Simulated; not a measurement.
# Cs2Pd2S2, LDA: a self-consistent calculation at fixed positions

Program: an electronic-structure code (development build), plane waves with its own PAW datasets. The cell is a known structure type with other elements put in, at an estimated volume. It was generated, and needn't be a real material.

## Input

Lengths are in Å, energies in eV and positions fractional. Keys for the starting density, mixing and convergence are left out.

```yaml
crystal:
  lattice:
    - [3.34530948, 4.09106256, 0.0]
    - [3.34530948, -4.09106256, 0.0]
    - [0.0, 0.0, -6.64728414]
  atoms:
    - { symbol: Cs, position: [0.3753, 0.6247, 0.75] }
    - { symbol: Cs, position: [0.6247, 0.3753, 0.25] }
    - { symbol: Pd, position: [0.0, 0.0, 0.0] }
    - { symbol: Pd, position: [0.0, 0.0, 0.5] }
    - { symbol: S, position: [0.8, 0.2, 0.75] }
    - { symbol: S, position: [0.2, 0.8, 0.25] }
kpoints:
  mp_grid: { grid: [4, 4, 3], shift: [0.5, 0.5, 0.5] }
magnetization:
  spin_polarized: false
scf:
  occupations: { method: fermi_dirac, width: 0.0159 }
  lower_state_search: "off"
hamiltonian:
  pseudopotentials: { kind: paw }
  xc: lda
basis:
  ecutwfc: 420
```

## Result

- Free energy: -26440.8244 eV per cell, -4406.8041 eV per atom (its zero depends on the PAW datasets)
- Energy extrapolated to zero smearing: -26440.8212 eV per cell
- Valence electrons: 66
- k-points at the start of the run: 12
- Spin: not polarised

Electrons near each atom are the smooth valence density's integral over a sphere (radii in Å: Cs 1.40, Pd 1.40, S 1.32). The spheres may overlap, only waves up to 11 Å⁻¹ are summed, and the values aren't ionic charges.

| Atom | Electrons |
|---|---|
| Cs 1 | 6.69 |
| Cs 2 | 6.69 |
| Pd 3 | 17.23 |
| Pd 4 | 17.23 |
| S 5 | 5.32 |
| S 6 | 5.32 |

Long-wave Fourier components of the smooth valence density, as its integral over the cell times exp(-iG·r), in electrons:

| h k l | d, Å | Re | Im |
|---|---|---|---|
| 0 1 0 | 5.179 | 25.2 | 0.00 |
| 1 0 0 | 5.179 | 25.2 | 0.00 |
| 1 -1 0 | 4.091 | 21.8 | 0.00 |
| 0 1 1 | 4.086 | 0.60 | 0.00 |
| 0 1 -1 | 4.086 | -0.60 | 0.00 |
| 1 0 1 | 4.086 | -0.60 | 0.00 |
| 1 0 -1 | 4.086 | 0.60 | 0.00 |
| 1 -1 1 | 3.484 | -11.5 | 0.00 |
| 1 -1 -1 | 3.484 | 11.5 | 0.00 |
| 1 1 0 | 3.345 | 38.4 | 0.00 |
| 0 0 2 | 3.324 | 11.7 | 0.00 |
| 0 1 2 | 2.797 | 24.2 | 0.00 |
| 0 1 -2 | 2.797 | 24.2 | 0.00 |
| 1 0 2 | 2.797 | 24.2 | 0.00 |

This state isn't known to be the ground state.
